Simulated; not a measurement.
# BaMgBr6C2Cl, LDA with spin-orbit coupling: a self-consistent calculation at fixed positions

Program: an electronic-structure code (development build), plane waves with its own PAW datasets. The cell is a crystal's, with a point defect. It was generated, and needn't be a real material.

## Input

Lengths are in Å, energies in eV and positions fractional. Keys for the starting density, mixing and convergence are left out.

```yaml
crystal:
  lattice:
    - [6.87643, -0.045519, 0.068087]
    - [-3.477636, 5.571721, -0.175656]
    - [-3.375453, 1.690122, 7.088177]
  atoms:
    - { symbol: Ba, position: [0.500572, 0.506155, 0.514327] }
    - { symbol: Mg, position: [0.00301, 0.979396, 0.010257] }
    - { symbol: Br, position: [0.11223, 0.444664, 0.775516] }
    - { symbol: Br, position: [0.554221, 0.889947, 0.770725] }
    - { symbol: Br, position: [0.120516, 0.8919, 0.795497] }
    - { symbol: Br, position: [0.455083, 0.114219, 0.239055] }
    - { symbol: Br, position: [0.891328, 0.542417, 0.245524] }
    - { symbol: Br, position: [0.877011, 0.089732, 0.228224] }
    - { symbol: C, position: [0.259171, 0.759249, 0.781155] }
    - { symbol: C, position: [0.723116, 0.25829, 0.212939] }
    - { symbol: Cl, position: [0.532735, 0.147082, 0.932515] }
kpoints:
  mp_grid: { grid: [3, 4, 3], shift: [0.5, 0.0, 0.0] }
magnetization:
  noncollinear: true
  spin_orbit: true
scf:
  occupations: { method: fermi_dirac, width: 0.0283 }
hamiltonian:
  pseudopotentials: { kind: paw_fr }
  xc: lda
basis:
  ecutwfc: 420
```

## Result

- Free energy: -25371.2577 eV per cell, -2306.4780 eV per atom (its zero depends on the PAW datasets)
- Energy extrapolated to zero smearing: -25371.2531 eV per cell
- Valence electrons: 77
- k-points at the start of the run: 19
- Spin: spinor wavefunctions, with every site's spin moment under 0.01 μB

Electrons near each atom are the smooth valence density's integral over a sphere (radii in Å: Ba 1.40, Mg 1.40, Br 1.40, C 1.06, Cl 1.28). The spheres may overlap, only waves up to 11 Å⁻¹ are summed, and the values aren't ionic charges.

| Atom | Electrons |
|---|---|
| Ba 1 | 7.25 |
| Mg 2 | 9.05 |
| Br 3 | 6.48 |
| Br 4 | 6.54 |
| Br 5 | 6.81 |
| Br 6 | 6.80 |
| Br 7 | 6.71 |
| Br 8 | 6.41 |
| C 9 | 4.60 |
| C 10 | 4.75 |
| Cl 11 | 6.46 |

Long-wave Fourier components of the smooth valence density, as its integral over the cell times exp(-iG·r), in electrons:

| h k l | d, Å | Re | Im |
|---|---|---|---|
| 0 0 1 | 7.161 | 13.4 | 2.55 |
| 1 -1 -1 | 5.606 | 2.77 | -3.33 |
| 1 0 0 | 5.594 | 1.33 | 1.32 |
| 0 1 0 | 5.434 | 12.0 | -3.28 |
| 1 -1 0 | 5.254 | -4.98 | -5.25 |
| 1 0 -1 | 5.131 | -5.18 | 3.35 |
| 0 1 1 | 4.827 | 5.38 | -2.56 |
| 0 1 -1 | 3.959 | 28.1 | -2.60 |
| 1 0 1 | 3.925 | 22.8 | -2.55 |
| 1 -1 -2 | 3.881 | 19.7 | 2.18 |
| 0 0 2 | 3.581 | -10.9 | 3.72 |
| 1 -1 1 | 3.544 | -6.08 | -5.44 |
| 1 0 -2 | 3.471 | -6.05 | 2.20 |
| 2 -1 -1 | 3.437 | 14.6 | 0.77 |

This state isn't known to be the ground state.
